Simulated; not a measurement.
# Ag4Mn4O8, PBE +U: a self-consistent calculation at fixed positions

Program: an electronic-structure code (development build), plane waves with its own PAW datasets. The cell is a known structure type with other elements put in, at an estimated volume. It was generated, and needn't be a real material.

## Input

Lengths are in Å, energies in eV and positions fractional. Keys for the starting density, mixing and convergence are left out.

```yaml
crystal:
  lattice:
    - [2.88459629, 0.0, 0.0]
    - [-2.8845973, 4.99627428, 0.0]
    - [0.0, 0.0, 11.33398497]
  atoms:
    - { symbol: Ag, position: [0.3333, 0.33335, 0.25] }
    - { symbol: Ag, position: [0.3333, 0.83335, 0.25] }
    - { symbol: Ag, position: [0.6666, 0.16665, 0.75] }
    - { symbol: Ag, position: [0.6666, 0.66665, 0.75] }
    - { symbol: Mn, position: [0.0, 0.0, 0.0], spin: 4.5 }
    - { symbol: Mn, position: [0.0, 0.5, 0.0], spin: 4.5 }
    - { symbol: Mn, position: [0.0, 0.0, 0.5], spin: 4.5 }
    - { symbol: Mn, position: [0.0, 0.5, 0.5], spin: 4.5 }
    - { symbol: O, position: [0.3333, 0.33335, 0.0765] }
    - { symbol: O, position: [0.3333, 0.83335, 0.0765] }
    - { symbol: O, position: [0.6666, 0.16665, 0.5765] }
    - { symbol: O, position: [0.6666, 0.66665, 0.5765] }
    - { symbol: O, position: [0.3333, 0.33335, 0.4235] }
    - { symbol: O, position: [0.3333, 0.83335, 0.4235] }
    - { symbol: O, position: [0.6667, 0.1667, 0.9235] }
    - { symbol: O, position: [0.6667, 0.6667, 0.9235] }
kpoints:
  mp_grid: { grid: [7, 4, 2], shift: [0.0, 0.0, 0.0] }
magnetization:
  spin_polarized: true
scf:
  occupations: { method: cold, width: 0.0975 }
hamiltonian:
  pseudopotentials: { kind: paw }
  xc: pbe
  hubbard: { projectors: atomic, sites: [{ species: Mn, l: d, u_eff: 1.15 }] }
basis:
  ecutwfc: 420
```

## Result

- Free energy: -50486.9939 eV per cell, -3155.4371 eV per atom (its zero depends on the PAW datasets)
- Energy extrapolated to zero smearing: -50486.9939 eV per cell
- Valence electrons: 184
- k-points at the start of the run: 30 (the crystal's symmetry wasn't imposed)
- Spin: collinear
- Total spin moment of the cell: about 8.0 μB

Electrons near each atom are the smooth valence density's integral over a sphere (radii in Å: Ag 1.40, Mn 1.40, O 0.95). The spheres may overlap, only waves up to 11 Å⁻¹ are summed, and the values aren't ionic charges. The spin moments are the program's own, from other spheres that don't overlap.

| Atom | Electrons | Spin moment, μB |
|---|---|---|
| Ag 1 | 18.48 | 0.00 |
| Ag 2 | 18.48 | 0.00 |
| Ag 3 | 18.48 | 0.00 |
| Ag 4 | 18.48 | 0.00 |
| Mn 5 | 16.34 | 1.68 |
| Mn 6 | 16.35 | 1.66 |
| Mn 7 | 16.35 | 1.66 |
| Mn 8 | 16.34 | 1.68 |
| O 9 | 5.88 | 0.01 |
| O 10 | 5.87 | 0.01 |
| O 11 | 5.88 | 0.01 |
| O 12 | 5.87 | 0.01 |
| O 13 | 5.87 | 0.01 |
| O 14 | 5.88 | 0.01 |
| O 15 | 5.87 | 0.01 |
| O 16 | 5.88 | 0.01 |

Long-wave Fourier components of the smooth valence density, as its integral over the cell times exp(-iG·r), in electrons:

| h k l | d, Å | Re | Im |
|---|---|---|---|
| 0 0 2 | 5.667 | 11.4 | 0.00 |
| 0 1 1 | 4.572 | 0.04 | 0.00 |
| 0 1 -1 | 4.572 | 0.04 | 0.00 |
| 0 1 3 | 3.014 | -0.02 | 0.00 |
| 0 1 -3 | 3.014 | -0.02 | 0.00 |
| 0 0 4 | 2.833 | 76.6 | 0.00 |
| 1 -1 1 | 2.796 | -0.05 | 0.00 |
| 1 -1 -1 | 2.796 | -0.05 | 0.00 |
| 0 2 0 | 2.498 | -0.34 | 0.00 |
| 1 -2 0 | 2.498 | -0.24 | -0.01 |
| 1 0 0 | 2.498 | -0.24 | -0.01 |
| 0 2 1 | 2.440 | 48.6 | 0.00 |
| 0 2 -1 | 2.440 | -48.6 | 0.00 |
| 1 -2 1 | 2.440 | 48.6 | 0.02 |

This state isn't known to be the ground state.
